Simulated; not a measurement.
# Sr2Sn2H2Si2Mo, a composed functional: a self-consistent calculation at fixed positions

Program: an electronic-structure code (development build), plane waves with its own PAW datasets. The cell is a crystal's, with a point defect. It was generated, and needn't be a real material.

## Input

Lengths are in Å, energies in eV and positions fractional. Keys for the starting density, mixing and convergence are left out.

```yaml
crystal:
  lattice:
    - [6.987468, 4.049059, 0.084934]
    - [-2.284819, 3.972265, -0.013804]
    - [0.057169, 0.014549, 5.333421]
  atoms:
    - { symbol: Sr, position: [0.995269, 0.966331, 0.000389] }
    - { symbol: Sr, position: [0.495999, 0.498139, 0.026219] }
    - { symbol: Sn, position: [0.149862, 0.558067, 0.440478] }
    - { symbol: Sn, position: [0.678295, 0.953788, 0.440118] }
    - { symbol: H, position: [0.348895, 0.04995, 0.947771] }
    - { symbol: H, position: [0.85336, 0.46209, 0.950334] }
    - { symbol: Si, position: [0.338964, 0.009215, 0.57064] }
    - { symbol: Si, position: [0.817061, 0.509175, 0.646725] }
    - { symbol: Mo, position: [0.155385, 0.49336, 0.014035] }
kpoints:
  mp_grid: { grid: [3, 4, 4], shift: [0.5, 0.5, 0.0] }
magnetization:
  spin_polarized: false
scf:
  occupations: { method: fermi_dirac }
  lower_state_search: "off"
hamiltonian:
  pseudopotentials: { kind: paw }
  xc: { exchange: r2scan, correlation: pbesol }
basis:
  ecutwfc: 500
```

## Result

- Free energy: -25503.0171 eV per cell, -2833.6686 eV per atom (its zero depends on the PAW datasets)
- Energy extrapolated to zero smearing: -25502.9385 eV per cell
- Valence electrons: 72
- k-points at the start of the run: 24
- Spin: not polarised

Electrons near each atom are the smooth valence density's integral over a sphere (radii in Å: Sr 1.40, Sn 1.40, H 0.66, Si 1.40, Mo 1.40). The spheres may overlap, only waves up to 11 Å⁻¹ are summed, and the values aren't ionic charges.

| Atom | Electrons |
|---|---|
| Sr 1 | 8.31 |
| Sr 2 | 8.10 |
| Sn 3 | 12.55 |
| Sn 4 | 12.24 |
| H 5 | 0.59 |
| H 6 | 0.66 |
| Si 7 | 3.01 |
| Si 8 | 3.26 |
| Mo 9 | 13.07 |

Long-wave Fourier components of the smooth valence density, as its integral over the cell times exp(-iG·r), in electrons:

| h k l | d, Å | Re | Im |
|---|---|---|---|
| 1 0 0 | 8.075 | 8.83 | -9.30 |
| 0 0 1 | 5.332 | 2.52 | -6.95 |
| 0 1 0 | 4.582 | -10.7 | 7.39 |
| 1 0 1 | 4.494 | 3.78 | -9.16 |
| 1 0 -1 | 4.407 | 6.38 | -9.22 |
| 2 0 0 | 4.037 | -3.57 | -21.4 |
| 1 1 0 | 3.991 | -6.37 | 22.3 |
| 1 -1 0 | 3.980 | -5.74 | 18.0 |
| 0 1 -1 | 3.486 | -11.8 | -6.12 |
| 0 1 1 | 3.465 | -7.40 | -4.04 |
| 2 0 1 | 3.252 | 7.05 | 7.84 |
| 1 -1 1 | 3.214 | 20.9 | -3.47 |
| 1 1 1 | 3.203 | 20.3 | -3.36 |
| 1 1 -1 | 3.187 | 4.71 | -6.64 |

This state isn't known to be the ground state.
